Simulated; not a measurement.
# La2NiO4, r2SCAN +U: a self-consistent calculation at fixed positions

Program: an electronic-structure code (development build), plane waves with its own PAW datasets. The cell matches entry 2002186 of the Crystallography Open Database, at 1.011 times its volume per atom.

## Input

Lengths are in Å, energies in eV and positions fractional. Keys for the starting density, mixing and convergence are left out.

```yaml
crystal:
  lattice:
    - [-1.94525168, 1.94525168, 6.36522887]
    - [1.94525168, -1.94525168, 6.36522887]
    - [1.94525168, 1.94525168, -6.36522887]
  atoms:
    - { symbol: La, position: [0.3625, 0.3625, 0.0] }
    - { symbol: La, position: [0.6375, 0.6375, 0.0] }
    - { symbol: Ni, position: [0.0, 0.0, 0.0] }
    - { symbol: O, position: [0.5, 0.0, 0.5] }
    - { symbol: O, position: [0.0, 0.5, 0.5] }
    - { symbol: O, position: [0.1797, 0.1797, 0.0] }
    - { symbol: O, position: [0.8203, 0.8203, 0.0] }
kpoints:
  mp_grid: { grid: [5, 5, 6], shift: [0.5, 0.5, 0.5] }
magnetization:
  spin_polarized: true
scf:
  occupations: { method: fermi_dirac }
hamiltonian:
  pseudopotentials: { kind: paw }
  xc: r2scan
  hubbard:
    projectors: all-electron-ortho-atomic
    sites: [{ species: Ni, l: d, u_eff: 4.39 }]
basis:
  ecutwfc: 500
```

## Result

- Free energy: -20658.3443 eV per cell, -2951.1920 eV per atom (its zero depends on the PAW datasets)
- Energy extrapolated to zero smearing: -20658.3437 eV per cell
- Valence electrons: 64
- k-points at the start of the run: 45
- Spin: collinear
- Total spin moment of the cell: about 2.0 μB

Electrons near each atom are the smooth valence density's integral over a sphere (radii in Å: La 1.40, Ni 1.38, O 0.95). The spheres may overlap, only waves up to 11 Å⁻¹ are summed, and the values aren't ionic charges. The spin moments are the program's own, from other spheres that don't overlap.

| Atom | Electrons | Spin moment, μB |
|---|---|---|
| La 1 | 8.15 | 0.00 |
| La 2 | 8.15 | 0.00 |
| Ni 3 | 18.07 | 1.70 |
| O 4 | 5.80 | 0.07 |
| O 5 | 5.80 | 0.07 |
| O 6 | 5.65 | 0.04 |
| O 7 | 5.65 | 0.04 |

Eigenvalues of the Hubbard occupation matrices (spin up; spin down):

- Ni 3 3d: 0.99 0.99 0.99 0.99 0.99; 0.10 0.16 0.99 0.99 0.99

Long-wave Fourier components of the smooth valence density, as its integral over the cell times exp(-iG·r), in electrons:

| h k l | d, Å | Re | Im |
|---|---|---|---|
| 1 1 -1 | 6.365 | 18.2 | 0.00 |
| 0 1 -1 | 3.721 | 11.9 | 0.00 |
| 0 1 0 | 3.721 | 11.9 | 0.00 |
| 1 0 0 | 3.721 | 11.9 | 0.00 |
| 1 0 -1 | 3.721 | 11.9 | 0.00 |
| 2 2 -2 | 3.183 | 13.1 | 0.00 |
| 1 2 -2 | 2.868 | 10.9 | 0.00 |
| 1 2 -1 | 2.868 | 10.9 | 0.00 |
| 2 1 -2 | 2.868 | 10.9 | 0.00 |
| 2 1 -1 | 2.868 | 10.9 | 0.00 |
| 1 -1 0 | 2.751 | 19.8 | 0.00 |
| 0 0 1 | 2.751 | 19.8 | 0.00 |
| 0 2 -1 | 2.525 | -1.75 | 0.00 |
| 1 1 0 | 2.525 | -1.75 | 0.00 |

This state isn't known to be the ground state.
